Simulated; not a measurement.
# RbHgF3, Hartree-Fock: a self-consistent calculation at fixed positions

Program: an electronic-structure code (development build), plane waves with its own PAW datasets. The cell is a known structure type with other elements put in, at an estimated volume. It was generated, and needn't be a real material.

## Input

Lengths are in Å, energies in eV and positions fractional. Keys for the starting density, mixing and convergence are left out.

```yaml
crystal:
  lattice:
    - [4.607363, 0.0, 0.0]
    - [0.0, 4.607363, 0.0]
    - [0.0, 0.0, 4.607363]
  atoms:
    - { symbol: Rb, position: [0.0, 0.0, 0.0] }
    - { symbol: Hg, position: [0.5, 0.5, 0.5] }
    - { symbol: F, position: [0.0, 0.5, 0.5] }
    - { symbol: F, position: [0.5, 0.0, 0.5] }
    - { symbol: F, position: [0.5, 0.5, 0.0] }
kpoints:
  mp_grid: { grid: [2, 2, 2], shift: [0, 0, 0] }
magnetization:
  spin_polarized: false
scf:
  occupations: { method: fermi_dirac }
hamiltonian:
  pseudopotentials: { kind: paw }
  xc: hf
basis:
  ecutwfc: 420
```

## Result

The hybrid ran on the mesh above. Its free energy and density were then corrected to a 4×4×4 mesh, by adding the change that a PBE run showed between the two meshes.

- Free energy: -19310.3153 eV per cell, -3862.0631 eV per atom (its zero depends on the PAW datasets)
- Valence electrons: 50
- k-points at the start of the run: 4
- Spin: not polarised

Electrons near each atom are the smooth valence density's integral over a sphere (radii in Å: Rb 1.40, Hg 1.40, F 0.96). The spheres may overlap, only waves up to 11 Å⁻¹ are summed, and the values aren't ionic charges.

| Atom | Electrons |
|---|---|
| Rb 1 | 7.42 |
| Hg 2 | 18.22 |
| F 3 | 6.81 |
| F 4 | 6.81 |
| F 5 | 6.81 |

Long-wave Fourier components of the smooth valence density, as its integral over the cell times exp(-iG·r), in electrons:

| h k l | d, Å | Re | Im |
|---|---|---|---|
| 0 0 1 | 4.607 | -16.3 | 0.00 |
| 0 1 0 | 4.607 | -16.3 | 0.00 |
| 1 0 0 | 4.607 | -16.3 | 0.00 |
| 0 1 1 | 3.258 | 12.0 | 0.00 |
| 0 1 -1 | 3.258 | 12.0 | 0.00 |
| 1 0 1 | 3.258 | 12.0 | 0.00 |
| 1 0 -1 | 3.258 | 12.0 | 0.00 |
| 1 1 0 | 3.258 | 12.0 | 0.00 |
| 1 -1 0 | 3.258 | 12.0 | 0.00 |
| 1 1 1 | 2.660 | 7.87 | 0.00 |
| 1 1 -1 | 2.660 | 7.87 | 0.00 |
| 1 -1 1 | 2.660 | 7.87 | 0.00 |
| 1 -1 -1 | 2.660 | 7.87 | 0.00 |
| 0 0 2 | 2.304 | 26.4 | 0.00 |

This state isn't known to be the ground state.
